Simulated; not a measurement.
# Co6MgP4, a composed functional: a self-consistent calculation at fixed positions

Program: an electronic-structure code (development build), plane waves with its own PAW datasets. The cell is a slab in vacuum. It was generated, and needn't be a real material.

## Input

Lengths are in Å, energies in eV and positions fractional. Keys for the starting density, mixing and convergence are left out.

```yaml
crystal:
  lattice:
    - [6.503257, 0.0, 0.0]
    - [3.068281, -5.665173, 0.0]
    - [0.0, 0.0, 10.992885]
  atoms:
    - { symbol: Co, position: [0.959789, 0.509506, 0.238897] }
    - { symbol: Co, position: [0.561357, 0.924545, 0.234345] }
    - { symbol: Co, position: [0.570497, 0.511416, 0.234521] }
    - { symbol: Co, position: [0.588011, 0.216066, 0.068657] }
    - { symbol: Co, position: [0.217335, 0.587549, 0.087975] }
    - { symbol: Co, position: [0.208592, 0.186967, 0.081724] }
    - { symbol: Mg, position: [0.03075, 0.988976, 0.227502] }
    - { symbol: P, position: [0.338287, 0.834979, 0.077539] }
    - { symbol: P, position: [0.812369, 0.351221, 0.079199] }
    - { symbol: P, position: [0.834781, 0.80848, 0.08725] }
    - { symbol: P, position: [0.340149, 0.375455, 0.243835] }
kpoints:
  mp_grid: { grid: [3, 3, 1], shift: [0.5, 0.5, 0.0] }
magnetization:
  spin_polarized: false
scf:
  occupations: { method: fermi_dirac, width: 0.1302 }
  lower_state_search: "off"
hamiltonian:
  pseudopotentials: { kind: paw }
  xc: { exchange: { pbe: 0.34, b88: 0.66 }, correlation: lyp }
basis:
  ecutwfc: 420
```

## Result

- Free energy: -35748.1176 eV per cell, -3249.8289 eV per atom (its zero depends on the PAW datasets)
- Energy extrapolated to zero smearing: -35747.7280 eV per cell
- Valence electrons: 132
- k-points at the start of the run: 5
- Spin: not polarised

Electrons near each atom are the smooth valence density's integral over a sphere (radii in Å: Co 1.39, Mg 1.40, P 1.39). The spheres may overlap, only waves up to 11 Å⁻¹ are summed, and the values aren't ionic charges.

| Atom | Electrons |
|---|---|
| Co 1 | 16.77 |
| Co 2 | 16.55 |
| Co 3 | 16.97 |
| Co 4 | 17.02 |
| Co 5 | 17.36 |
| Co 6 | 17.09 |
| Mg 7 | 9.01 |
| P 8 | 5.09 |
| P 9 | 4.99 |
| P 10 | 4.71 |
| P 11 | 5.23 |

Long-wave Fourier components of the smooth valence density, as its integral over the cell times exp(-iG·r), in electrons:

| h k l | d, Å | Re | Im |
|---|---|---|---|
| 0 0 1 | 10.993 | 61.6 | -94.0 |
| 1 0 0 | 5.718 | -11.5 | -6.96 |
| 0 1 0 | 5.665 | -14.1 | -10.5 |
| 1 1 0 | 5.561 | -9.79 | 6.69 |
| 0 0 2 | 5.496 | -26.8 | -59.0 |
| 1 0 1 | 5.073 | -3.65 | -6.51 |
| 1 0 -1 | 5.073 | -6.48 | -22.1 |
| 0 1 1 | 5.036 | -2.27 | -2.09 |
| 0 1 -1 | 5.036 | -1.92 | -27.9 |
| 1 1 1 | 4.962 | -2.09 | 22.6 |
| 1 1 -1 | 4.962 | 1.50 | 3.16 |
| 1 0 2 | 3.963 | -12.4 | -14.7 |
| 1 0 -2 | 3.963 | 15.8 | -21.6 |
| 0 1 2 | 3.945 | -1.40 | -14.7 |

This state isn't known to be the ground state.
